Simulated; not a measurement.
# Ag2As2Se4, PBE: a self-consistent calculation at fixed positions

Program: an electronic-structure code (development build), plane waves with its own PAW datasets. The cell is a known structure type with other elements put in, at an estimated volume. It was generated, and needn't be a real material.

## Input

Lengths are in Å, energies in eV and positions fractional. Keys for the starting density, mixing and convergence are left out.

```yaml
crystal:
  lattice:
    - [0.0, 6.056457, 0.0]
    - [6.056457, 0.0, 0.0]
    - [3.028228, 3.028228, -5.499943]
  atoms:
    - { symbol: Ag, position: [0.0, 0.0, 0.0] }
    - { symbol: Ag, position: [0.75, 0.25, 0.5] }
    - { symbol: As, position: [0.5, 0.5, 0.0] }
    - { symbol: As, position: [0.25, 0.75, 0.5] }
    - { symbol: Se, position: [0.375, 0.4133, 0.75] }
    - { symbol: Se, position: [0.5867, 0.125, 0.25] }
    - { symbol: Se, position: [0.875, 0.8367, 0.75] }
    - { symbol: Se, position: [0.1633, 0.625, 0.25] }
kpoints:
  mp_grid: { grid: [4, 4, 4], shift: [0.0, 0.0, 0.5] }
magnetization:
  spin_polarized: false
scf:
  occupations: { method: fermi_dirac }
  lower_state_search: "off"
hamiltonian:
  pseudopotentials: { kind: paw }
  xc: pbe
basis:
  ecutwfc: 420
```

## Result

- Free energy: -46768.2593 eV per cell, -5846.0324 eV per atom (its zero depends on the PAW datasets)
- Energy extrapolated to zero smearing: -46768.2304 eV per cell
- Valence electrons: 132
- k-points at the start of the run: 11
- Spin: not polarised

Electrons near each atom are the smooth valence density's integral over a sphere (radii in Å: Ag 1.40, As 1.40, Se 1.40). The spheres may overlap, only waves up to 11 Å⁻¹ are summed, and the values aren't ionic charges.

| Atom | Electrons |
|---|---|
| Ag 1 | 18.00 |
| Ag 2 | 18.00 |
| As 3 | 14.14 |
| As 4 | 14.14 |
| Se 5 | 15.14 |
| Se 6 | 15.14 |
| Se 7 | 15.14 |
| Se 8 | 15.14 |

Long-wave Fourier components of the smooth valence density, as the integral over the cell of the density times exp(-iG·r), in electrons:

| h k l | d, Å | Re | Im |
|---|---|---|---|
| 0 1 0 | 5.305 | -1.04 | 1.04 |
| 0 1 1 | 5.305 | -1.04 | -1.04 |
| 1 0 0 | 5.305 | -1.04 | -1.04 |
| 1 0 1 | 5.305 | -1.04 | 1.04 |
| 1 -1 1 | 3.379 | 48.6 | 45.4 |
| 1 -1 -1 | 3.379 | 48.6 | -45.4 |
| 1 1 0 | 3.379 | 48.6 | 45.4 |
| 1 1 2 | 3.379 | 48.6 | -45.4 |
| 0 1 2 | 3.137 | 6.61 | -6.61 |
| 0 1 -1 | 3.137 | 6.61 | 6.61 |
| 1 0 2 | 3.137 | 6.61 | 6.61 |
| 1 0 -1 | 3.137 | 6.61 | -6.61 |
| 0 2 1 | 3.028 | 4.28 | 0.00 |
| 2 0 1 | 3.028 | 4.28 | 0.00 |

This state isn't known to be the ground state.
